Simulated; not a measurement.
# Mg2V4O8, PBE +U: a self-consistent calculation at fixed positions

Program: an electronic-structure code (development build), plane waves with its own PAW datasets. The cell is a known structure type with other elements put in, at an estimated volume. It was generated, and needn't be a real material.

## Input

Lengths are in Å, energies in eV and positions fractional. Keys for the starting density, mixing and convergence are left out.

```yaml
crystal:
  lattice:
    - [0.0, 4.22993497, 4.22993497]
    - [4.22993497, 0.0, 4.22993497]
    - [4.22993497, 4.22993497, 0.0]
  atoms:
    - { symbol: Mg, position: [0.0, 0.0, 0.0] }
    - { symbol: Mg, position: [0.25, 0.25, 0.25] }
    - { symbol: V, position: [0.625, 0.625, 0.625], spin: 2.0 }
    - { symbol: V, position: [0.125, 0.625, 0.625], spin: 2.0 }
    - { symbol: V, position: [0.625, 0.625, 0.125], spin: -2.0 }
    - { symbol: V, position: [0.625, 0.125, 0.625], spin: -2.0 }
    - { symbol: O, position: [0.389, 0.389, 0.389] }
    - { symbol: O, position: [0.417, 0.861, 0.861] }
    - { symbol: O, position: [0.389, 0.389, 0.833] }
    - { symbol: O, position: [0.861, 0.417, 0.861] }
    - { symbol: O, position: [0.833, 0.389, 0.389] }
    - { symbol: O, position: [0.861, 0.861, 0.861] }
    - { symbol: O, position: [0.389, 0.833, 0.389] }
    - { symbol: O, position: [0.861, 0.861, 0.417] }
kpoints:
  mp_grid: { grid: [4, 4, 4], shift: [0.0, 0.0, 0.0] }
magnetization:
  spin_polarized: true
scf:
  occupations: { method: fermi_dirac }
hamiltonian:
  pseudopotentials: { kind: paw }
  xc: pbe
  hubbard:
    projectors: all-electron-ortho-atomic
    sites: [{ species: V, l: d, u_eff: 3.27 }, { species: O, l: p, u_eff: 2.8 }]
basis:
  ecutwfc: 420
```

## Result

- Free energy: -20034.1315 eV per cell, -1431.0094 eV per atom (its zero depends on the PAW datasets)
- Energy extrapolated to zero smearing: -20034.1315 eV per cell
- Valence electrons: 120
- k-points at the start of the run: 36 (the crystal's symmetry wasn't imposed)
- Spin: collinear
- Total spin moment of the cell: about 0.0 μB

Electrons near each atom are the smooth valence density's integral over a sphere (radii in Å: Mg 1.40, V 1.40, O 0.95). The spheres may overlap, only waves up to 11 Å⁻¹ are summed, and the values aren't ionic charges. The spin moments are the program's own, from other spheres that don't overlap.

| Atom | Electrons | Spin moment, μB |
|---|---|---|
| Mg 1 | 9.47 | 0.00 |
| Mg 2 | 9.47 | 0.00 |
| V 3 | 12.84 | 1.53 |
| V 4 | 12.85 | 1.53 |
| V 5 | 12.85 | -1.53 |
| V 6 | 12.84 | -1.53 |
| O 7 | 5.84 | 0.01 |
| O 8 | 5.84 | -0.01 |
| O 9 | 5.84 | 0.01 |
| O 10 | 5.84 | -0.01 |
| O 11 | 5.84 | -0.01 |
| O 12 | 5.84 | 0.01 |
| O 13 | 5.84 | -0.01 |
| O 14 | 5.84 | 0.01 |

Long-wave Fourier components of the smooth valence density, as its integral over the cell times exp(-iG·r), in electrons:

| h k l | d, Å | Re | Im |
|---|---|---|---|
| 0 0 1 | 4.884 | -10.6 | 10.6 |
| 0 1 0 | 4.884 | -10.6 | 10.6 |
| 1 0 0 | 4.884 | -10.6 | 10.6 |
| 1 1 1 | 4.884 | -10.6 | -10.6 |
| 1 0 1 | 4.230 | 0.00 | -0.03 |
| 0 1 -1 | 2.991 | 15.4 | 0.00 |
| 1 0 -1 | 2.991 | 15.3 | 0.00 |
| 1 1 2 | 2.991 | 15.3 | 0.00 |
| 1 -1 0 | 2.991 | 15.3 | 0.00 |
| 1 2 1 | 2.991 | 15.3 | 0.00 |
| 2 1 1 | 2.991 | 15.4 | 0.00 |
| 1 1 -1 | 2.551 | 15.9 | -15.9 |
| 1 2 0 | 2.551 | 15.8 | 15.8 |
| 2 1 0 | 2.551 | 15.9 | 15.9 |

This state isn't known to be the ground state.
